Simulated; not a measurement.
# Cr4O8H4, LDA +U: a self-consistent calculation at fixed positions

Program: an electronic-structure code (development build), plane waves with its own PAW datasets. The cell is a known structure type with other elements put in, at an estimated volume. It was generated, and needn't be a real material.

## Input

Lengths are in Å, energies in eV and positions fractional. Keys for the starting density, mixing and convergence are left out.

```yaml
crystal:
  lattice:
    - [4.33434317, 0.0, 0.0]
    - [0.0, 9.30486566, 0.0]
    - [0.0, 0.0, 2.80731475]
  symmetry: { detect: false, time_reversal: true }
  atoms:
    - { symbol: Cr, position: [0.0452, 0.8558, 0.25], spin: 3.0 }
    - { symbol: Cr, position: [0.9548, 0.1442, 0.75], spin: 3.0 }
    - { symbol: Cr, position: [0.5452, 0.6442, 0.75], spin: 3.0 }
    - { symbol: Cr, position: [0.4548, 0.3558, 0.25], spin: 3.0 }
    - { symbol: O, position: [0.7104, 0.1994, 0.25] }
    - { symbol: O, position: [0.2896, 0.8006, 0.75] }
    - { symbol: O, position: [0.2104, 0.3006, 0.75] }
    - { symbol: O, position: [0.7896, 0.6994, 0.25] }
    - { symbol: O, position: [0.199, 0.0536, 0.25] }
    - { symbol: O, position: [0.801, 0.9464, 0.75] }
    - { symbol: O, position: [0.699, 0.4464, 0.75] }
    - { symbol: O, position: [0.301, 0.5536, 0.25] }
    - { symbol: H, position: [0.4, 0.1, 0.25] }
    - { symbol: H, position: [0.6, 0.9, 0.75] }
    - { symbol: H, position: [0.9, 0.4, 0.75] }
    - { symbol: H, position: [0.1, 0.6, 0.25] }
kpoints:
  mp_grid: { grid: [4, 2, 6], shift: [0.5, 0.5, 0.5] }
magnetization:
  spin_polarized: true
scf:
  occupations: { method: fermi_dirac }
  lower_state_search: standard
hamiltonian:
  pseudopotentials: { kind: paw }
  xc: lda
  hubbard:
    projectors: all-electron-ortho-atomic
    sites: [{ species: Cr, l: d, u_eff: 3.31 }]
basis:
  ecutwfc: 420
```

## Result

- Free energy: -17792.7456 eV per cell, -1112.0466 eV per atom (its zero depends on the PAW datasets)
- Energy extrapolated to zero smearing: -17792.7456 eV per cell
- Valence electrons: 108
- k-points at the start of the run: 24
- Spin: collinear
- Total spin moment of the cell: about 0.0 μB

Electrons near each atom are the smooth valence density's integral over a sphere (radii in Å: Cr 1.40, O 0.95, H 0.66). The spheres may overlap, only waves up to 11 Å⁻¹ are summed, and the values aren't ionic charges. The spin moments are the program's own, from other spheres that don't overlap.

| Atom | Electrons | Spin moment, μB |
|---|---|---|
| Cr 1 | 15.15 | 2.19 |
| Cr 2 | 15.15 | 2.19 |
| Cr 3 | 15.15 | -2.19 |
| Cr 4 | 15.15 | -2.19 |
| O 5 | 5.91 | 0.01 |
| O 6 | 5.91 | 0.01 |
| O 7 | 5.91 | -0.01 |
| O 8 | 5.91 | -0.01 |
| O 9 | 6.00 | -0.01 |
| O 10 | 6.00 | -0.01 |
| O 11 | 6.00 | 0.01 |
| O 12 | 6.00 | 0.01 |
| H 13 | 1.06 | 0.01 |
| H 14 | 1.06 | 0.01 |
| H 15 | 1.06 | -0.01 |
| H 16 | 1.06 | -0.01 |

Long-wave Fourier components of the smooth valence density, as the integral over the cell of the density times exp(-iG·r), in electrons:

| h k l | d, Å | Re | Im |
|---|---|---|---|
| 0 2 0 | 4.652 | -10.7 | 0.00 |
| 1 1 0 | 3.929 | 28.2 | 0.00 |
| 1 -1 0 | 3.929 | 28.2 | 0.00 |
| 1 2 0 | 3.171 | 8.99 | 0.00 |
| 1 -2 0 | 3.171 | -8.99 | 0.00 |
| 1 3 0 | 2.522 | -22.6 | 0.00 |
| 1 -3 0 | 2.522 | -22.6 | 0.00 |
| 0 2 1 | 2.404 | 10.8 | 0.00 |
| 0 2 -1 | 2.404 | -10.8 | 0.00 |
| 1 0 1 | 2.356 | -9.31 | 0.00 |
| 1 0 -1 | 2.356 | 9.31 | 0.00 |
| 0 4 0 | 2.326 | -21.0 | 0.00 |
| 1 1 1 | 2.284 | 25.5 | 0.00 |
| 1 1 -1 | 2.284 | -25.5 | 0.00 |

This state isn't known to be the ground state.
